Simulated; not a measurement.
# Cs2VC2, r2SCAN +U with spin-orbit coupling: a self-consistent calculation at fixed positions

Program: an electronic-structure code (development build), plane waves with its own PAW datasets. The cell is a known structure type with other elements put in, at an estimated volume. It was generated, and needn't be a real material.

## Input

Lengths are in Å, energies in eV and positions fractional. Keys for the starting density, mixing and convergence are left out.

```yaml
crystal:
  lattice:
    - [2.817688, 4.880379, 0.0]
    - [-2.817688, 4.880379, 0.0]
    - [0.0, 0.0, 5.308694]
  atoms:
    - { symbol: Cs, position: [0.3333, 0.3334, 0.2736] }
    - { symbol: Cs, position: [0.6667, 0.6666, 0.7264] }
    - { symbol: V, position: [0.0, 0.0, 0.0], spin: 2, spin_axis: [0.67247, -0.24798, 0.69734] }
    - { symbol: C, position: [0.0, 0.0, 0.3811] }
    - { symbol: C, position: [0.0, 0.0, 0.6189] }
kpoints:
  mp_grid: { grid: [4, 4, 4], shift: [0.0, 0.0, 0.5] }
magnetization:
  noncollinear: true
  spin_orbit: true
scf:
  occupations: { method: fermi_dirac }
hamiltonian:
  pseudopotentials: { kind: paw_fr }
  xc: r2scan
  hubbard:
    projectors: all-electron-ortho-atomic
    sites: [{ species: V, l: d, u_eff: 3.78 }]
basis:
  ecutwfc: 500
```

## Result

- Free energy: -14761.6396 eV per cell, -2952.3279 eV per atom (its zero depends on the PAW datasets)
- Energy extrapolated to zero smearing: -14761.6294 eV per cell
- Valence electrons: 39
- k-points at the start of the run: 32
- Spin: spinor wavefunctions
- Total spin moment of the cell: about (3.4, -1.2, 3.5) μB

Electrons near each atom are the smooth valence density's integral over a sphere (radii in Å: Cs 1.40, V 1.40, C 1.06). The spheres may overlap, only waves up to 11 Å⁻¹ are summed, and the values aren't ionic charges. The spin moments are the program's own, under a smooth weight round each atom that overlaps its neighbours', so an atom can show some of a neighbour's spin and they needn't add up to the total.

| Atom | Electrons | Spin moment (x, y, z), μB |
|---|---|---|
| Cs 1 | 6.70 | 0.05, -0.02, 0.05 |
| Cs 2 | 6.70 | 0.05, -0.02, 0.05 |
| V 3 | 12.32 | 1.91, -0.70, 1.98 |
| C 4 | 4.28 | 0.12, -0.04, 0.12 |
| C 5 | 4.28 | 0.12, -0.04, 0.12 |

Eigenvalues of the Hubbard occupation matrices (spin and orbital together):

- V 3 3d: 0.00 0.00 0.02 0.02 0.11 0.49 0.65 0.80 0.96 0.96

Long-wave Fourier components of the smooth valence density, as its integral over the cell times exp(-iG·r), in electrons:

| h k l | d, Å | Re | Im |
|---|---|---|---|
| 0 0 1 | 5.309 | 4.22 | 0.00 |
| 1 1 0 | 4.880 | 12.0 | 0.00 |
| 0 1 0 | 4.880 | 12.0 | 0.00 |
| 1 0 0 | 4.880 | 12.0 | 0.00 |
| 1 1 1 | 3.593 | 12.9 | 0.00 |
| 1 1 -1 | 3.593 | -1.09 | 0.00 |
| 0 1 1 | 3.593 | -1.05 | 0.00 |
| 0 1 -1 | 3.593 | 12.9 | 0.00 |
| 1 0 1 | 3.593 | -1.05 | 0.00 |
| 1 0 -1 | 3.593 | 12.9 | 0.00 |
| 1 2 0 | 2.818 | 17.6 | 0.00 |
| 2 1 0 | 2.818 | 17.6 | 0.00 |
| 1 -1 0 | 2.818 | 17.6 | 0.00 |
| 0 0 2 | 2.654 | 3.57 | 0.00 |

This state isn't known to be the ground state.
